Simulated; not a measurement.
# CoNF6, r2SCAN: a self-consistent calculation at fixed positions

Program: an electronic-structure code (development build), plane waves with its own PAW datasets. The cell is a known structure type with other elements put in, at an estimated volume. It was generated, and needn't be a real material.

## Input

Lengths are in Å, energies in eV and positions fractional. Keys for the starting density, mixing and convergence are left out.

```yaml
crystal:
  lattice:
    - [0.0, 3.86446642, 3.86446642]
    - [3.86446642, 0.0, 3.86446642]
    - [3.86446642, 3.86446642, 0.0]
  atoms:
    - { symbol: Co, position: [0.0, 0.0, 0.0], spin: 3.0 }
    - { symbol: "N", position: [0.5, 0.5, 0.5] }
    - { symbol: F, position: [0.748, 0.252, 0.252] }
    - { symbol: F, position: [0.252, 0.748, 0.252] }
    - { symbol: F, position: [0.252, 0.748, 0.748] }
    - { symbol: F, position: [0.748, 0.252, 0.748] }
    - { symbol: F, position: [0.252, 0.252, 0.748] }
    - { symbol: F, position: [0.748, 0.748, 0.252] }
kpoints:
  mp_grid: { grid: [4, 4, 4], shift: [0.0, 0.0, 0.0] }
magnetization:
  spin_polarized: true
scf:
  occupations: { method: methfessel_paxton, width: 0.0464 }
hamiltonian:
  pseudopotentials: { kind: paw }
  xc: r2scan
basis:
  ecutwfc: 500
```

## Result

- Free energy: -10362.1336 eV per cell, -1295.2667 eV per atom (its zero depends on the PAW datasets)
- Energy extrapolated to zero smearing: -10362.1336 eV per cell
- Valence electrons: 64
- k-points at the start of the run: 36 (the crystal's symmetry wasn't imposed)
- Spin: collinear
- Total spin moment of the cell: about 4.0 μB

Electrons near each atom are the smooth valence density's integral over a sphere (radii in Å: Co 1.39, N 1.02, F 0.96). The spheres may overlap, only waves up to 11 Å⁻¹ are summed, and the values aren't ionic charges. The spin moments are the program's own, from other spheres that don't overlap.

| Atom | Electrons | Spin moment, μB |
|---|---|---|
| Co 1 | 16.65 | 2.92 |
| N 2 | 3.86 | 0.35 |
| F 3 | 6.61 | 0.06 |
| F 4 | 6.60 | 0.09 |
| F 5 | 6.61 | 0.06 |
| F 6 | 6.60 | 0.09 |
| F 7 | 6.60 | 0.09 |
| F 8 | 6.60 | 0.09 |

Long-wave Fourier components of the smooth valence density, as its integral over the cell times exp(-iG·r), in electrons:

| h k l | d, Å | Re | Im |
|---|---|---|---|
| 0 0 1 | 4.462 | 9.93 | 0.00 |
| 0 1 0 | 4.462 | 9.93 | 0.00 |
| 1 0 0 | 4.462 | 9.91 | 0.00 |
| 1 1 1 | 4.462 | 9.91 | 0.00 |
| 0 1 1 | 3.865 | 28.7 | 0.00 |
| 1 0 1 | 3.865 | 28.8 | 0.00 |
| 1 1 0 | 3.865 | 28.8 | 0.00 |
| 0 1 -1 | 2.733 | 3.96 | 0.00 |
| 1 0 -1 | 2.733 | 3.86 | 0.00 |
| 1 1 2 | 2.733 | 3.86 | 0.00 |
| 1 2 1 | 2.733 | 3.86 | 0.00 |
| 1 -1 0 | 2.733 | 3.86 | 0.00 |
| 2 1 1 | 2.733 | 3.81 | 0.00 |
| 0 1 2 | 2.330 | 8.51 | 0.00 |

This state isn't known to be the ground state.
